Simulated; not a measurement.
# Mg2Ba2Ge2, a composed functional: a self-consistent calculation at fixed positions

Program: an electronic-structure code (development build), plane waves with its own PAW datasets. The cell matches entry 9008328 of the Crystallography Open Database, at 0.977 times its volume per atom.

## Input

Lengths are in Å, energies in eV and positions fractional. Keys for the starting density, mixing and convergence are left out.

```yaml
crystal:
  lattice:
    - [4.60368797, 0.0, 0.0]
    - [0.0, 4.60368797, 0.0]
    - [0.0, 0.0, 7.85801912]
  atoms:
    - { symbol: Mg, position: [0.0, 0.0, 0.0] }
    - { symbol: Mg, position: [0.5, 0.5, 0.0] }
    - { symbol: Ba, position: [0.5, 0.0, 0.661] }
    - { symbol: Ba, position: [0.0, 0.5, 0.339] }
    - { symbol: Ge, position: [0.5, 0.0, 0.205] }
    - { symbol: Ge, position: [0.0, 0.5, 0.795] }
kpoints:
  mp_grid: { grid: [4, 4, 3], shift: [0.5, 0.5, 0.0] }
magnetization:
  spin_polarized: false
scf:
  occupations: { method: fermi_dirac }
  lower_state_search: "off"
hamiltonian:
  pseudopotentials: { kind: paw }
  xc: { exchange: r2scan, correlation: pbesol }
basis:
  ecutwfc: 500
```

## Result

- Free energy: -24426.5832 eV per cell, -4071.0972 eV per atom (its zero depends on the PAW datasets)
- Energy extrapolated to zero smearing: -24426.5810 eV per cell
- Valence electrons: 68
- k-points at the start of the run: 6
- Spin: not polarised

Electrons near each atom are the smooth valence density's integral over a sphere (radii in Å: Mg 1.40, Ba 1.40, Ge 1.40). The spheres may overlap, only waves up to 11 Å⁻¹ are summed, and the values aren't ionic charges.

| Atom | Electrons |
|---|---|
| Mg 1 | 8.94 |
| Mg 2 | 8.94 |
| Ba 3 | 7.38 |
| Ba 4 | 7.38 |
| Ge 5 | 12.98 |
| Ge 6 | 12.98 |

Long-wave Fourier components of the smooth valence density, as its integral over the cell times exp(-iG·r), in electrons:

| h k l | d, Å | Re | Im |
|---|---|---|---|
| 0 0 1 | 7.858 | 17.3 | 0.00 |
| 0 1 1 | 3.972 | 0.00 | -13.1 |
| 0 1 -1 | 3.972 | 0.00 | 13.1 |
| 1 0 1 | 3.972 | 0.00 | 13.1 |
| 1 0 -1 | 3.972 | 0.00 | -13.1 |
| 0 0 2 | 3.929 | -7.92 | 0.00 |
| 1 1 0 | 3.255 | -13.6 | 0.00 |
| 1 -1 0 | 3.255 | -13.6 | 0.00 |
| 1 1 1 | 3.007 | 12.5 | 0.00 |
| 1 1 -1 | 3.007 | 12.5 | 0.00 |
| 1 -1 1 | 3.007 | 12.5 | 0.00 |
| 1 -1 -1 | 3.007 | 12.5 | 0.00 |
| 0 1 2 | 2.989 | 0.00 | -16.5 |
| 0 1 -2 | 2.989 | 0.00 | 16.5 |

This state isn't known to be the ground state.
